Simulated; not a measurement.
# Ir2B, a composed functional: a self-consistent calculation at fixed positions

Program: an electronic-structure code (development build), plane waves with its own PAW datasets. The cell is a known structure type with other elements put in, at an estimated volume. It was generated, and needn't be a real material.

## Input

Lengths are in Å, energies in eV and positions fractional. Keys for the starting density, mixing and convergence are left out.

```yaml
crystal:
  lattice:
    - [0.0, 3.566642, 0.0]
    - [3.566642, 0.0, 0.0]
    - [1.783321, 1.783321, -2.693501]
  atoms:
    - { symbol: Ir, position: [0.75, 0.25, 0.5] }
    - { symbol: Ir, position: [0.25, 0.75, 0.5] }
    - { symbol: B, position: [0.0, 0.0, 0.0] }
kpoints:
  mp_grid: { grid: [6, 6, 7], shift: [0.0, 0.0, 0.0] }
magnetization:
  spin_polarized: false
scf:
  occupations: { method: tetrahedron }
  lower_state_search: "off"
hamiltonian:
  pseudopotentials: { kind: paw }
  xc: { exchange: r2scan, correlation: pbe }
basis:
  ecutwfc: 500
```

## Result

- Free energy: -24049.3492 eV per cell, -8016.4497 eV per atom (its zero depends on the PAW datasets)
- Valence electrons: 37
- k-points at the start of the run: 76
- Spin: not polarised

Electrons near each atom are the smooth valence density's integral over a sphere (radii in Å: Ir 1.40, B 1.15). The spheres may overlap, only waves up to 11 Å⁻¹ are summed, and the values aren't ionic charges.

| Atom | Electrons |
|---|---|
| Ir 1 | 16.66 |
| Ir 2 | 16.66 |
| B 3 | 3.38 |

Long-wave Fourier components of the smooth valence density, as its integral over the cell times exp(-iG·r), in electrons:

| h k l | d, Å | Re | Im |
|---|---|---|---|
| 0 1 0 | 2.974 | 1.35 | 0.00 |
| 0 1 1 | 2.974 | 1.35 | 0.00 |
| 1 0 0 | 2.974 | 1.35 | 0.00 |
| 1 0 1 | 2.974 | 1.35 | 0.00 |
| 0 0 1 | 2.693 | -16.7 | 0.00 |
| 1 1 1 | 2.522 | -15.4 | 0.00 |
| 1 -1 0 | 2.522 | -15.4 | 0.00 |
| 1 1 0 | 1.841 | 10.0 | 0.00 |
| 1 1 2 | 1.841 | 10.0 | 0.00 |
| 1 -1 1 | 1.841 | 10.0 | 0.00 |
| 1 -1 -1 | 1.841 | 10.0 | 0.00 |
| 0 2 1 | 1.783 | 9.28 | 0.00 |
| 2 0 1 | 1.783 | 9.28 | 0.00 |
| 1 2 1 | 1.529 | -0.04 | 0.00 |

This state isn't known to be the ground state.
